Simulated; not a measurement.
# Se4Na4K4, PBE: a self-consistent calculation at fixed positions

Program: an electronic-structure code (development build), plane waves with its own PAW datasets. The cell matches entry 7222980 of the Crystallography Open Database, at 1.008 times its volume per atom.

## Input

Lengths are in Å, energies in eV and positions fractional. Keys for the starting density, mixing and convergence are left out.

```yaml
crystal:
  lattice:
    - [8.085016, 0.0, 0.0]
    - [0.0, 4.830153, 0.0]
    - [0.0, 0.0, 8.674622]
  atoms:
    - { symbol: Se, position: [0.2214, 0.25, 0.3956] }
    - { symbol: Se, position: [0.2786, 0.75, 0.8956] }
    - { symbol: Se, position: [0.7214, 0.25, 0.1044] }
    - { symbol: Se, position: [0.7786, 0.75, 0.6044] }
    - { symbol: Na, position: [0.353, 0.25, 0.0757] }
    - { symbol: Na, position: [0.147, 0.75, 0.5757] }
    - { symbol: Na, position: [0.853, 0.25, 0.4243] }
    - { symbol: Na, position: [0.647, 0.75, 0.9243] }
    - { symbol: K, position: [0.4867, 0.25, 0.6847] }
    - { symbol: K, position: [0.0133, 0.75, 0.1847] }
    - { symbol: K, position: [0.9867, 0.25, 0.8153] }
    - { symbol: K, position: [0.5133, 0.75, 0.3153] }
kpoints:
  mp_grid: { grid: [3, 4, 2], shift: [0.5, 0.0, 0.5] }
magnetization:
  spin_polarized: false
scf:
  occupations: { method: fermi_dirac }
  lower_state_search: "off"
hamiltonian:
  pseudopotentials: { kind: paw }
  xc: pbe
basis:
  ecutwfc: 420
```

## Result

- Free energy: -33986.4094 eV per cell, -2832.2008 eV per atom (its zero depends on the PAW datasets)
- Energy extrapolated to zero smearing: -33986.4094 eV per cell
- Valence electrons: 136
- k-points at the start of the run: 6
- Spin: not polarised

Electrons near each atom are the smooth valence density's integral over a sphere (radii in Å: Se 1.40, Na 1.40, K 1.40). The spheres may overlap, only waves up to 11 Å⁻¹ are summed, and the values aren't ionic charges.

| Atom | Electrons |
|---|---|
| Se 1 | 15.02 |
| Se 2 | 15.02 |
| Se 3 | 15.02 |
| Se 4 | 15.02 |
| Na 5 | 8.28 |
| Na 6 | 8.28 |
| Na 7 | 8.28 |
| Na 8 | 8.28 |
| K 9 | 7.83 |
| K 10 | 7.83 |
| K 11 | 7.83 |
| K 12 | 7.83 |

Long-wave Fourier components of the smooth valence density, as the integral over the cell of the density times exp(-iG·r), in electrons:

| h k l | d, Å | Re | Im |
|---|---|---|---|
| 1 0 1 | 5.914 | -13.8 | 0.00 |
| 1 0 -1 | 5.914 | -13.8 | 0.00 |
| 0 0 2 | 4.337 | 13.3 | 0.00 |
| 0 1 1 | 4.220 | -22.3 | 0.00 |
| 0 1 -1 | 4.220 | 22.3 | 0.00 |
| 2 0 0 | 4.043 | -31.8 | 0.00 |
| 1 0 2 | 3.822 | 27.7 | 0.00 |
| 1 0 -2 | 3.822 | -27.7 | 0.00 |
| 1 1 1 | 3.741 | 19.3 | 0.00 |
| 1 1 -1 | 3.741 | 19.3 | 0.00 |
| 1 -1 1 | 3.741 | -19.3 | 0.00 |
| 1 -1 -1 | 3.741 | -19.3 | 0.00 |
| 2 0 1 | 3.664 | -1.62 | 0.00 |
| 2 0 -1 | 3.664 | 1.62 | 0.00 |

This state isn't known to be the ground state.
